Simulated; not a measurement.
# As6Al4Tl6, a composed functional: a self-consistent calculation at fixed positions

Program: an electronic-structure code (development build), plane waves with its own PAW datasets. The cell is a known structure type with other elements put in, then strained and with its atoms displaced. It was generated, and needn't be a real material.

## Input

Lengths are in Å, energies in eV and positions fractional. Keys for the starting density, mixing and convergence are left out.

```yaml
crystal:
  lattice:
    - [9.929483, 0.100879, -0.015339]
    - [0.057591, 5.602421, 0.038146]
    - [-2.506841, 0.019569, 6.62597]
  atoms:
    - { symbol: As, position: [0.516855, 0.250521, 0.182272] }
    - { symbol: As, position: [0.462786, 0.734785, 0.809273] }
    - { symbol: As, position: [0.179649, 0.242864, 0.737293] }
    - { symbol: As, position: [0.812928, 0.754868, 0.248726] }
    - { symbol: As, position: [0.740264, 0.238606, 0.824398] }
    - { symbol: As, position: [0.262334, 0.732651, 0.165717] }
    - { symbol: Al, position: [0.648401, 0.010397, 0.013317] }
    - { symbol: Al, position: [0.342071, 0.507106, 0.982263] }
    - { symbol: Al, position: [0.344512, 0.99794, 0.975738] }
    - { symbol: Al, position: [0.65146, 0.492246, 0.026383] }
    - { symbol: Tl, position: [0.42043, 0.244522, 0.553678] }
    - { symbol: Tl, position: [0.569183, 0.767184, 0.444631] }
    - { symbol: Tl, position: [0.84575, 0.258088, 0.475068] }
    - { symbol: Tl, position: [0.153463, 0.731154, 0.519606] }
    - { symbol: Tl, position: [0.073635, 0.235408, 0.12195] }
    - { symbol: Tl, position: [0.930781, 0.75652, 0.877295] }
kpoints:
  mp_grid: { grid: [2, 3, 3], shift: [0.0, 0.5, 0.0] }
magnetization:
  spin_polarized: false
scf:
  occupations: { method: methfessel_paxton, width: 0.1612 }
  lower_state_search: "off"
hamiltonian:
  pseudopotentials: { kind: paw }
  xc:
    exchange: { pbe: { weight: 1.0, kappa: 0.611, mu: 0.176 } }
    correlation: { pbe: { weight: 1.0, beta: 0.0516 } }
basis:
  ecutwfc: 420
```

## Result

- Free energy: -99400.0439 eV per cell, -6212.5027 eV per atom (its zero depends on the PAW datasets)
- Energy extrapolated to zero smearing: -99400.0462 eV per cell
- Valence electrons: 180
- k-points at the start of the run: 10
- Spin: not polarised

Electrons near each atom are the smooth valence density's integral over a sphere (radii in Å: As 1.40, Al 1.40, Tl 1.40). The spheres may overlap, only waves up to 11 Å⁻¹ are summed, and the values aren't ionic charges.

| Atom | Electrons |
|---|---|
| As 1 | 14.54 |
| As 2 | 14.50 |
| As 3 | 14.21 |
| As 4 | 14.21 |
| As 5 | 14.24 |
| As 6 | 14.36 |
| Al 7 | 2.58 |
| Al 8 | 2.83 |
| Al 9 | 2.64 |
| Al 10 | 2.55 |
| Tl 11 | 11.24 |
| Tl 12 | 11.25 |
| Tl 13 | 11.23 |
| Tl 14 | 11.24 |
| Tl 15 | 11.19 |
| Tl 16 | 11.20 |

Long-wave Fourier components of the smooth valence density, as its integral over the cell times exp(-iG·r), in electrons:

| h k l | d, Å | Re | Im |
|---|---|---|---|
| 1 0 0 | 9.280 | -10.4 | -2.60 |
| 0 0 1 | 6.622 | 4.09 | 0.24 |
| 1 0 -1 | 6.615 | -1.36 | -0.75 |
| 0 1 0 | 5.601 | 0.32 | -0.25 |
| 1 1 0 | 4.847 | 5.89 | 2.57 |
| 1 -1 0 | 4.745 | -4.69 | 3.42 |
| 1 0 1 | 4.663 | 8.51 | 0.87 |
| 2 0 -1 | 4.657 | 0.30 | 1.37 |
| 2 0 0 | 4.640 | -3.68 | 2.93 |
| 0 1 1 | 4.306 | 14.5 | 1.70 |
| 1 1 -1 | 4.282 | -8.07 | -1.00 |
| 1 -1 -1 | 4.268 | 13.3 | 0.08 |
| 0 1 -1 | 4.248 | -13.6 | 0.51 |
| 1 1 1 | 3.622 | 16.7 | 3.95 |

This state isn't known to be the ground state.
